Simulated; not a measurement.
# B2Sn5Rh6, r2SCAN: a self-consistent calculation at fixed positions

Program: an electronic-structure code (development build), plane waves with its own PAW datasets. The cell is strained, with displaced atoms. It was generated, and needn't be a real material.

## Input

Lengths are in Å, energies in eV and positions fractional. Keys for the starting density, mixing and convergence are left out.

```yaml
crystal:
  lattice:
    - [3.126957, 5.582009, -0.070348]
    - [-3.172933, 5.608553, -0.011006]
    - [-0.050508, -0.039977, 5.546175]
  atoms:
    - { symbol: B, position: [0.037857, 0.997182, 0.550721] }
    - { symbol: Sn, position: [0.032631, 0.597594, 0.021113] }
    - { symbol: Sn, position: [0.594108, 0.3837, 0.984679] }
    - { symbol: Sn, position: [0.381507, 0.005839, 0.972326] }
    - { symbol: B, position: [0.019607, 0.001839, 0.015608] }
    - { symbol: Sn, position: [0.323263, 0.376096, 0.477479] }
    - { symbol: Sn, position: [0.696081, 0.625835, 0.482285] }
    - { symbol: Rh, position: [0.269648, 0.713325, 0.232173] }
    - { symbol: Rh, position: [0.756455, 0.03746, 0.739589] }
    - { symbol: Rh, position: [0.009827, 0.27974, 0.219994] }
    - { symbol: Rh, position: [0.219105, 0.777429, 0.767782] }
    - { symbol: Rh, position: [0.762841, 0.999562, 0.258858] }
    - { symbol: Rh, position: [0.015057, 0.241227, 0.774695] }
kpoints:
  mp_grid: { grid: [4, 3, 3], shift: [0.5, 0.0, 0.5] }
magnetization:
  spin_polarized: false
scf:
  occupations: { method: fermi_dirac }
  lower_state_search: "off"
hamiltonian:
  pseudopotentials: { kind: paw }
  xc: r2scan
basis:
  ecutwfc: 500
```

## Result

- Free energy: -68996.1864 eV per cell, -5307.3990 eV per atom (its zero depends on the PAW datasets)
- Energy extrapolated to zero smearing: -68996.1225 eV per cell
- Valence electrons: 178
- k-points at the start of the run: 18
- Spin: not polarised

Electrons near each atom are the smooth valence density's integral over a sphere (radii in Å: B 1.15, Sn 1.40, Rh 1.40). The spheres may overlap, only waves up to 11 Å⁻¹ are summed, and the values aren't ionic charges.

| Atom | Electrons |
|---|---|
| B 1 | 3.82 |
| Sn 2 | 12.89 |
| Sn 3 | 12.76 |
| Sn 4 | 12.78 |
| B 5 | 3.77 |
| Sn 6 | 12.42 |
| Sn 7 | 12.27 |
| Rh 8 | 17.05 |
| Rh 9 | 16.91 |
| Rh 10 | 16.91 |
| Rh 11 | 17.45 |
| Rh 12 | 16.56 |
| Rh 13 | 17.26 |

Long-wave Fourier components of the smooth valence density, as its integral over the cell times exp(-iG·r), in electrons:

| h k l | d, Å | Re | Im |
|---|---|---|---|
| 1 1 0 | 5.595 | 21.0 | 4.09 |
| 0 0 1 | 5.545 | 18.1 | -0.78 |
| 0 1 0 | 5.509 | 8.09 | -5.12 |
| 1 0 0 | 5.469 | 20.9 | -5.97 |
| 1 1 -1 | 3.967 | 0.65 | -10.9 |
| 1 0 -1 | 3.940 | 5.96 | -9.77 |
| 0 1 1 | 3.926 | 10.8 | 9.35 |
| 1 1 1 | 3.910 | 9.41 | 3.24 |
| 0 1 -1 | 3.890 | 1.90 | -14.9 |
| 1 0 1 | 3.849 | 6.89 | -6.42 |
| 1 2 0 | 3.221 | -9.70 | 25.7 |
| 2 1 0 | 3.197 | -16.0 | -22.6 |
| 1 -1 0 | 3.150 | -15.1 | 25.2 |
| 2 2 0 | 2.797 | -18.1 | 17.9 |

This state isn't known to be the ground state.
